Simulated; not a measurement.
# Hg2Pb2, PBE: a self-consistent calculation at fixed positions

Program: an electronic-structure code (development build), plane waves with its own PAW datasets. The cell is a known structure type with other elements put in, then strained and with its atoms displaced. It was generated, and needn't be a real material.

## Input

Lengths are in Å, energies in eV and positions fractional. Keys for the starting density, mixing and convergence are left out.

```yaml
crystal:
  lattice:
    - [-0.010894, 4.567391, 0.003789]
    - [4.566457, -0.010894, -0.013282]
    - [2.293961, 2.273634, -5.547403]
  atoms:
    - { symbol: Hg, position: [0.101487, 0.13832, 0.747494] }
    - { symbol: Hg, position: [0.915734, 0.840802, 0.194873] }
    - { symbol: Pb, position: [0.420559, 0.424656, 0.249268] }
    - { symbol: Pb, position: [0.678919, 0.612124, 0.681413] }
kpoints:
  mp_grid: { grid: [4, 4, 3], shift: [0.5, 0.5, 0.5] }
magnetization:
  spin_polarized: false
scf:
  occupations: { method: fermi_dirac }
  lower_state_search: "off"
hamiltonian:
  pseudopotentials: { kind: paw }
  xc: pbe
basis:
  ecutwfc: 420
```

## Result

- Free energy: -51438.3032 eV per cell, -12859.5758 eV per atom (its zero depends on the PAW datasets)
- Energy extrapolated to zero smearing: -51438.2704 eV per cell
- Valence electrons: 68
- k-points at the start of the run: 24
- Spin: not polarised

Electrons near each atom are the smooth valence density's integral over a sphere (radii in Å: Hg 1.40, Pb 1.40). The spheres may overlap, only waves up to 11 Å⁻¹ are summed, and the values aren't ionic charges.

| Atom | Electrons |
|---|---|
| Hg 1 | 18.72 |
| Hg 2 | 18.77 |
| Pb 3 | 12.03 |
| Pb 4 | 12.02 |

Long-wave Fourier components of the smooth valence density, as its integral over the cell times exp(-iG·r), in electrons:

| h k l | d, Å | Re | Im |
|---|---|---|---|
| 0 0 1 | 5.543 | 0.89 | -0.01 |
| 0 1 1 | 4.231 | 19.6 | 6.02 |
| 1 0 0 | 4.225 | 12.9 | 2.77 |
| 1 0 1 | 4.221 | 9.90 | 3.73 |
| 0 1 0 | 4.213 | 2.13 | 3.09 |
| 1 -1 0 | 3.237 | 40.0 | -6.02 |
| 1 1 1 | 3.222 | 40.2 | 1.95 |
| 0 1 2 | 2.881 | 6.76 | 1.42 |
| 1 0 -1 | 2.875 | 0.94 | -3.86 |
| 1 0 2 | 2.870 | -0.93 | -2.83 |
| 0 1 -1 | 2.864 | -7.00 | -1.40 |
| 1 -1 -1 | 2.802 | 5.76 | -1.09 |
| 1 1 2 | 2.789 | -1.74 | 2.30 |
| 1 -1 1 | 2.789 | -4.22 | -0.27 |

This state isn't known to be the ground state.
